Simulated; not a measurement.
# Ag2Ge2Nb, a composed functional: a self-consistent calculation at fixed positions

Program: an electronic-structure code (development build), plane waves with its own PAW datasets. The cell is a known structure type with other elements put in, at an estimated volume. It was generated, and needn't be a real material.

## Input

Lengths are in Å, energies in eV and positions fractional. Keys for the starting density, mixing and convergence are left out.

```yaml
crystal:
  lattice:
    - [0.0, 4.154024, 0.0]
    - [4.154024, 0.0, 0.0]
    - [2.077012, 2.077012, -5.242897]
  atoms:
    - { symbol: Ag, position: [0.75, 0.25, 0.5] }
    - { symbol: Ag, position: [0.25, 0.75, 0.5] }
    - { symbol: Ge, position: [0.389, 0.389, 0.222] }
    - { symbol: Ge, position: [0.611, 0.611, 0.778] }
    - { symbol: Nb, position: [0.0, 0.0, 0.0] }
kpoints:
  mp_grid: { grid: [5, 5, 4], shift: [0.0, 0.0, 0.5] }
magnetization:
  spin_polarized: false
scf:
  occupations: { method: fermi_dirac }
  lower_state_search: "off"
hamiltonian:
  pseudopotentials: { kind: paw }
  xc: { exchange: b88, correlation: vwn5 }
basis:
  ecutwfc: 420
```

## Result

- Free energy: -28617.5994 eV per cell, -5723.5199 eV per atom (its zero depends on the PAW datasets)
- Energy extrapolated to zero smearing: -28617.5403 eV per cell
- Valence electrons: 79
- k-points at the start of the run: 30
- Spin: not polarised

Electrons near each atom are the smooth valence density's integral over a sphere (radii in Å: Ag 1.40, Ge 1.40, Nb 1.40). The spheres may overlap, only waves up to 11 Å⁻¹ are summed, and the values aren't ionic charges.

| Atom | Electrons |
|---|---|
| Ag 1 | 18.45 |
| Ag 2 | 18.45 |
| Ge 3 | 13.29 |
| Ge 4 | 13.29 |
| Nb 5 | 11.09 |

Long-wave Fourier components of the smooth valence density, as its integral over the cell times exp(-iG·r), in electrons:

| h k l | d, Å | Re | Im |
|---|---|---|---|
| 0 0 1 | 5.243 | -18.4 | 0.00 |
| 0 1 0 | 3.862 | -8.30 | 0.00 |
| 0 1 1 | 3.862 | -8.30 | 0.00 |
| 1 0 0 | 3.862 | -8.30 | 0.00 |
| 1 0 1 | 3.862 | -8.30 | 0.00 |
| 1 1 1 | 2.937 | 0.86 | 0.00 |
| 1 -1 0 | 2.937 | 0.86 | 0.00 |
| 0 1 2 | 2.675 | 14.9 | 0.00 |
| 0 1 -1 | 2.675 | 14.9 | 0.00 |
| 1 0 2 | 2.675 | 14.9 | 0.00 |
| 1 0 -1 | 2.675 | 14.9 | 0.00 |
| 0 0 2 | 2.621 | 11.5 | 0.00 |
| 1 1 0 | 2.563 | 30.9 | 0.00 |
| 1 1 2 | 2.563 | 30.9 | 0.00 |

This state isn't known to be the ground state.
